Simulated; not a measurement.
# GeP, PBE: a self-consistent calculation at fixed positions

Program: an electronic-structure code (development build), plane waves with its own PAW datasets. The cell is a known structure type with other elements put in, then strained and with its atoms displaced. It was generated, and needn't be a real material.

## Input

Lengths are in Å, energies in eV and positions fractional. Keys for the starting density, mixing and convergence are left out.

```yaml
crystal:
  lattice:
    - [0.005002, 3.539589, -0.011263]
    - [3.53826, 0.005002, -0.003286]
    - [1.774189, 1.781061, -2.764613]
  atoms:
    - { symbol: Ge, position: [0.992825, 0.015163, 0.035709] }
    - { symbol: P, position: [0.41905, 0.405884, 0.13663] }
kpoints:
  mp_grid: { grid: [6, 6, 6], shift: [0.5, 0.5, 0.0] }
magnetization:
  spin_polarized: false
scf:
  occupations: { method: gaussian, width: 0.0215 }
  lower_state_search: "off"
hamiltonian:
  pseudopotentials: { kind: paw }
  xc: pbe
basis:
  ecutwfc: 420
```

## Result

- Free energy: -5050.4221 eV per cell, -2525.2110 eV per atom (its zero depends on the PAW datasets)
- Energy extrapolated to zero smearing: -5050.4220 eV per cell
- Valence electrons: 19
- k-points at the start of the run: 108
- Spin: not polarised

Electrons near each atom are the smooth valence density's integral over a sphere (radii in Å: Ge 1.40, P 1.39). The spheres may overlap, only waves up to 11 Å⁻¹ are summed, and the values aren't ionic charges.

| Atom | Electrons |
|---|---|
| Ge 1 | 13.05 |
| P 2 | 4.65 |

Long-wave Fourier components of the smooth valence density, as its integral over the cell times exp(-iG·r), in electrons:

| h k l | d, Å | Re | Im |
|---|---|---|---|
| 1 0 1 | 2.987 | 7.79 | -1.10 |
| 0 1 1 | 2.981 | 7.41 | -2.55 |
| 0 1 0 | 2.975 | 8.11 | -1.89 |
| 1 0 0 | 2.970 | 8.05 | -0.43 |
| 0 0 1 | 2.757 | 9.87 | -3.13 |
| 1 1 1 | 2.506 | 9.33 | -2.07 |
| 1 -1 0 | 2.499 | 9.58 | 1.11 |
| 1 1 2 | 1.860 | 6.11 | -3.35 |
| 1 -1 1 | 1.855 | 6.88 | -0.66 |
| 1 1 0 | 1.849 | 6.86 | -0.26 |
| 1 -1 -1 | 1.849 | 6.45 | 2.51 |
| 2 0 1 | 1.770 | 6.49 | -0.88 |
| 0 2 1 | 1.769 | 5.99 | -2.65 |
| 1 0 2 | 1.636 | 5.62 | -2.57 |

This state isn't known to be the ground state.
